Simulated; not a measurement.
# Pd4As4Se4, PBE: a self-consistent calculation at fixed positions

Program: an electronic-structure code (development build), plane waves with its own PAW datasets. The cell is a slab in vacuum. It was generated, and needn't be a real material.

## Input

Lengths are in Å, energies in eV and positions fractional. Keys for the starting density, mixing and convergence are left out.

```yaml
crystal:
  lattice:
    - [5.950458, 0.0, 0.0]
    - [-0.22866, -6.054051, 0.0]
    - [0.0, 0.0, 18.912467]
  atoms:
    - { symbol: Pd, position: [0.033804, 0.048814, 0.234404] }
    - { symbol: Pd, position: [0.545331, 0.533825, 0.236716] }
    - { symbol: Pd, position: [0.504591, 0.021904, 0.080048] }
    - { symbol: Pd, position: [0.016307, 0.52272, 0.074726] }
    - { symbol: As, position: [0.634098, 0.63673, 0.113525] }
    - { symbol: As, position: [0.891579, 0.125319, 0.0461] }
    - { symbol: As, position: [0.13435, 0.423333, 0.199591] }
    - { symbol: As, position: [0.425772, 0.924948, 0.270577] }
    - { symbol: Se, position: [0.387386, 0.394899, 0.040554] }
    - { symbol: Se, position: [0.125977, 0.90121, 0.115492] }
    - { symbol: Se, position: [0.916429, 0.664235, 0.275453] }
    - { symbol: Se, position: [0.650002, 0.148455, 0.197611] }
kpoints:
  mp_grid: { grid: [3, 3, 1], shift: [0.5, 0.5, 0.0] }
magnetization:
  spin_polarized: false
scf:
  occupations: { method: fermi_dirac }
  lower_state_search: "off"
hamiltonian:
  pseudopotentials: { kind: paw }
  xc: pbe
basis:
  ecutwfc: 420
```

## Result

- Free energy: -69193.4514 eV per cell, -5766.1209 eV per atom (its zero depends on the PAW datasets)
- Energy extrapolated to zero smearing: -69193.3109 eV per cell
- Valence electrons: 196
- k-points at the start of the run: 5
- Spin: not polarised

Electrons near each atom are the smooth valence density's integral over a sphere (radii in Å: Pd 1.40, As 1.40, Se 1.40). The spheres may overlap, only waves up to 11 Å⁻¹ are summed, and the values aren't ionic charges.

| Atom | Electrons |
|---|---|
| Pd 1 | 17.47 |
| Pd 2 | 17.40 |
| Pd 3 | 17.48 |
| Pd 4 | 17.43 |
| As 5 | 14.05 |
| As 6 | 14.01 |
| As 7 | 14.06 |
| As 8 | 13.97 |
| Se 9 | 15.07 |
| Se 10 | 15.23 |
| Se 11 | 15.07 |
| Se 12 | 15.21 |

Long-wave Fourier components of the smooth valence density, as the integral over the cell of the density times exp(-iG·r), in electrons:

| h k l | d, Å | Re | Im |
|---|---|---|---|
| 0 0 1 | 18.913 | 92.5 | -140 |
| 0 0 2 | 9.456 | -37.1 | -88.3 |
| 0 0 3 | 6.304 | -12.7 | -3.37 |
| 0 1 0 | 6.054 | 1.87 | -0.51 |
| 1 0 0 | 5.946 | 1.77 | 1.59 |
| 0 1 1 | 5.766 | 5.93 | -15.3 |
| 0 1 -1 | 5.766 | -8.20 | -8.78 |
| 1 0 1 | 5.673 | 3.16 | -3.51 |
| 1 0 -1 | 5.673 | -2.83 | -0.05 |
| 0 1 2 | 5.099 | -11.2 | -15.4 |
| 0 1 -2 | 5.099 | 3.55 | -13.4 |
| 1 0 2 | 5.034 | -1.63 | -5.25 |
| 1 0 -2 | 5.034 | -0.47 | -4.11 |
| 0 0 4 | 4.728 | 32.7 | -35.8 |

This state isn't known to be the ground state.
